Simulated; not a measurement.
# O6PtN2H6, PBE: a self-consistent calculation at fixed positions

Program: an electronic-structure code (development build), plane waves with its own PAW datasets. The cell is a known structure type with other elements put in, at an estimated volume. It was generated, and needn't be a real material.

## Input

Lengths are in Å, energies in eV and positions fractional. Keys for the starting density, mixing and convergence are left out.

```yaml
crystal:
  lattice:
    - [2.732295, 4.73247, 0.0]
    - [-2.732295, 4.73247, 0.0]
    - [0.0, 0.0, 4.456204]
  atoms:
    - { symbol: O, position: [0.296, 0.727, 0.256] }
    - { symbol: O, position: [0.977, 0.296, 0.256] }
    - { symbol: O, position: [0.727, 0.977, 0.256] }
    - { symbol: O, position: [0.704, 0.273, 0.744] }
    - { symbol: O, position: [0.023, 0.704, 0.744] }
    - { symbol: O, position: [0.273, 0.023, 0.744] }
    - { symbol: Pt, position: [0.0, 0.0, 0.0] }
    - { symbol: "N", position: [0.3333, 0.3334, 0.0] }
    - { symbol: "N", position: [0.6667, 0.6666, 0.0] }
    - { symbol: H, position: [0.346, 0.803, 0.404] }
    - { symbol: H, position: [0.851, 0.346, 0.404] }
    - { symbol: H, position: [0.803, 0.851, 0.404] }
    - { symbol: H, position: [0.654, 0.197, 0.596] }
    - { symbol: H, position: [0.149, 0.654, 0.596] }
    - { symbol: H, position: [0.197, 0.149, 0.596] }
kpoints:
  mp_grid: { grid: [4, 4, 4], shift: [0.0, 0.0, 0.0] }
magnetization:
  spin_polarized: false
scf:
  occupations: { method: gaussian, width: 0.0119 }
  lower_state_search: "off"
hamiltonian:
  pseudopotentials: { kind: paw }
  xc: pbe
basis:
  ecutwfc: 420
```

## Result

- Free energy: -16768.8389 eV per cell, -1117.9226 eV per atom (its zero depends on the PAW datasets)
- Energy extrapolated to zero smearing: -16768.8382 eV per cell
- Valence electrons: 70
- k-points at the start of the run: 36
- Spin: not polarised

Electrons near each atom are the smooth valence density's integral over a sphere (radii in Å: O 0.95, Pt 1.40, N 1.02, H 0.66). The spheres may overlap, only waves up to 11 Å⁻¹ are summed, and the values aren't ionic charges.

| Atom | Electrons |
|---|---|
| O 1 | 5.89 |
| O 2 | 5.89 |
| O 3 | 5.89 |
| O 4 | 5.89 |
| O 5 | 5.89 |
| O 6 | 5.89 |
| Pt 7 | 18.04 |
| N 8 | 4.09 |
| N 9 | 4.09 |
| H 10 | 1.28 |
| H 11 | 1.28 |
| H 12 | 1.28 |
| H 13 | 1.28 |
| H 14 | 1.28 |
| H 15 | 1.28 |

Long-wave Fourier components of the smooth valence density, as its integral over the cell times exp(-iG·r), in electrons:

| h k l | d, Å | Re | Im |
|---|---|---|---|
| 0 1 0 | 4.732 | 16.5 | 0.00 |
| 1 0 0 | 4.732 | 16.5 | 0.00 |
| 1 1 0 | 4.732 | 16.5 | 0.00 |
| 0 0 1 | 4.456 | 17.3 | 0.00 |
| 0 1 1 | 3.244 | 9.58 | 0.00 |
| 0 1 -1 | 3.244 | 5.26 | 0.00 |
| 1 0 1 | 3.244 | 9.58 | 0.00 |
| 1 0 -1 | 3.244 | 5.26 | 0.00 |
| 1 1 1 | 3.244 | 5.26 | 0.00 |
| 1 1 -1 | 3.244 | 9.58 | 0.00 |
| 1 -1 0 | 2.732 | 3.58 | 0.00 |
| 1 2 0 | 2.732 | 3.58 | 0.00 |
| 2 1 0 | 2.732 | 3.58 | 0.00 |
| 0 2 0 | 2.366 | -1.58 | 0.00 |

This state isn't known to be the ground state.
